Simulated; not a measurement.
# IrTi, r2SCAN +U with spin-orbit coupling: a self-consistent calculation at fixed positions

Program: an electronic-structure code (development build), plane waves with its own PAW datasets. The cell is a known structure type with other elements put in, at an estimated volume. It was generated, and needn't be a real material.

## Input

Lengths are in Å, energies in eV and positions fractional. Keys for the starting density, mixing and convergence are left out.

```yaml
crystal:
  lattice:
    - [2.877579, 0.0, 0.0]
    - [0.0, 2.877579, 0.0]
    - [0.0, 0.0, 2.877579]
  atoms:
    - { symbol: Ir, position: [0.5, 0.5, 0.5], spin: 1, spin_axis: [0.0, 0.0, 1.0] }
    - { symbol: Ti, position: [0.0, 0.0, 0.0], spin: 1, spin_axis: [0.0, 0.0, 1.0] }
kpoints:
  mp_grid: { grid: [6, 6, 6], shift: [0.0, 0.0, 0.0] }
magnetization:
  noncollinear: true
  spin_orbit: true
scf:
  occupations: { method: fermi_dirac, width: 0.1313 }
hamiltonian:
  pseudopotentials: { kind: paw_fr }
  xc: r2scan
  hubbard:
    projectors: all-electron-ortho-atomic
    sites: [{ species: Ti, l: d, u_eff: 1.4 }]
basis:
  ecutwfc: 500
```

## Result

- Free energy: -14426.4085 eV per cell, -7213.2042 eV per atom (its zero depends on the PAW datasets)
- Energy extrapolated to zero smearing: -14426.3501 eV per cell
- Valence electrons: 29
- k-points at the start of the run: 40
- Spin: spinor wavefunctions, with every site's spin moment under 0.01 μB

Electrons near each atom are the smooth valence density's integral over a sphere (radii in Å: Ir 1.40, Ti 1.40). The spheres may overlap, only waves up to 11 Å⁻¹ are summed, and the values aren't ionic charges.

| Atom | Electrons |
|---|---|
| Ir 1 | 16.78 |
| Ti 2 | 12.11 |

Eigenvalues of the Hubbard occupation matrices (spin and orbital together):

- Ti 2 3d: 0.29 0.29 0.29 0.29 0.32 0.32 0.33 0.33 0.33 0.33

Long-wave Fourier components of the smooth valence density, as its integral over the cell times exp(-iG·r), in electrons:

| h k l | d, Å | Re | Im |
|---|---|---|---|
| 0 0 1 | 2.878 | -2.48 | 0.00 |
| 0 1 0 | 2.878 | -2.48 | 0.00 |
| 1 0 0 | 2.878 | -2.48 | 0.00 |
| 0 1 1 | 2.035 | 10.7 | 0.00 |
| 0 1 -1 | 2.035 | 10.7 | 0.00 |
| 1 0 1 | 2.035 | 10.7 | 0.00 |
| 1 0 -1 | 2.035 | 10.7 | 0.00 |
| 1 1 0 | 2.035 | 10.7 | 0.00 |
| 1 -1 0 | 2.035 | 10.7 | 0.00 |
| 1 1 1 | 1.661 | -0.14 | 0.00 |
| 1 1 -1 | 1.661 | -0.14 | 0.00 |
| 1 -1 1 | 1.661 | -0.14 | 0.00 |
| 1 -1 -1 | 1.661 | -0.14 | 0.00 |
| 0 0 2 | 1.439 | 5.22 | 0.00 |

This state isn't known to be the ground state.
